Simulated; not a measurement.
# Cs4Sn2As4, PBE: a self-consistent calculation at fixed positions

Program: an electronic-structure code (development build), plane waves with its own PAW datasets. The cell is strained, with displaced atoms. It was generated, and needn't be a real material.

## Input

Lengths are in Å, energies in eV and positions fractional. Keys for the starting density, mixing and convergence are left out.

```yaml
crystal:
  lattice:
    - [0.013114, 0.011738, 6.927932]
    - [7.265361, -3.828256, 3.47126]
    - [7.252072, 3.827924, -3.443616]
  atoms:
    - { symbol: Cs, position: [0.328197, 0.020085, 0.702449] }
    - { symbol: Cs, position: [0.691092, 0.975991, 0.311857] }
    - { symbol: Cs, position: [0.161248, 0.702369, 0.043992] }
    - { symbol: Cs, position: [0.796621, 0.317403, 0.988501] }
    - { symbol: Sn, position: [0.247409, 0.524332, 0.495114] }
    - { symbol: Sn, position: [0.744117, 0.502042, 0.475164] }
    - { symbol: As, position: [0.388554, 0.755538, 0.442311] }
    - { symbol: As, position: [0.685442, 0.198813, 0.607929] }
    - { symbol: As, position: [0.184435, 0.40314, 0.763563] }
    - { symbol: As, position: [0.803882, 0.577173, 0.198625] }
kpoints:
  mp_grid: { grid: [4, 3, 3], shift: [0.5, 0.0, 0.0] }
magnetization:
  spin_polarized: false
scf:
  occupations: { method: fermi_dirac }
  lower_state_search: "off"
hamiltonian:
  pseudopotentials: { kind: paw }
  xc: pbe
basis:
  ecutwfc: 420
```

## Result

- Free energy: -54159.3890 eV per cell, -5415.9389 eV per atom (its zero depends on the PAW datasets)
- Energy extrapolated to zero smearing: -54159.3848 eV per cell
- Valence electrons: 124
- k-points at the start of the run: 18
- Spin: not polarised

Electrons near each atom are the smooth valence density's integral over a sphere (radii in Å: Cs 1.40, Sn 1.40, As 1.40). The spheres may overlap, only waves up to 11 Å⁻¹ are summed, and the values aren't ionic charges.

| Atom | Electrons |
|---|---|
| Cs 1 | 6.70 |
| Cs 2 | 6.70 |
| Cs 3 | 6.71 |
| Cs 4 | 6.70 |
| Sn 5 | 12.30 |
| Sn 6 | 12.40 |
| As 7 | 14.16 |
| As 8 | 13.94 |
| As 9 | 14.07 |
| As 10 | 14.01 |

Long-wave Fourier components of the smooth valence density, as its integral over the cell times exp(-iG·r), in electrons:

| h k l | d, Å | Re | Im |
|---|---|---|---|
| 0 1 1 | 7.259 | 37.9 | 2.45 |
| 0 1 0 | 6.780 | -34.3 | 1.70 |
| 0 0 1 | 6.780 | -33.6 | 1.02 |
| 1 1 0 | 6.262 | 1.11 | -2.89 |
| 1 0 -1 | 6.243 | -1.27 | 2.01 |
| 1 0 0 | 5.149 | -5.89 | 4.85 |
| 1 1 -1 | 5.132 | 4.25 | 0.57 |
| 1 1 1 | 4.205 | -25.6 | 0.43 |
| 1 2 0 | 4.196 | 25.8 | 5.45 |
| 1 -1 -1 | 4.194 | 22.6 | -8.89 |
| 1 0 -2 | 4.185 | -23.2 | 3.60 |
| 0 2 1 | 4.092 | -22.7 | 1.89 |
| 0 1 2 | 4.092 | -22.9 | 8.68 |
| 1 2 1 | 3.974 | 1.40 | 2.84 |

This state isn't known to be the ground state.
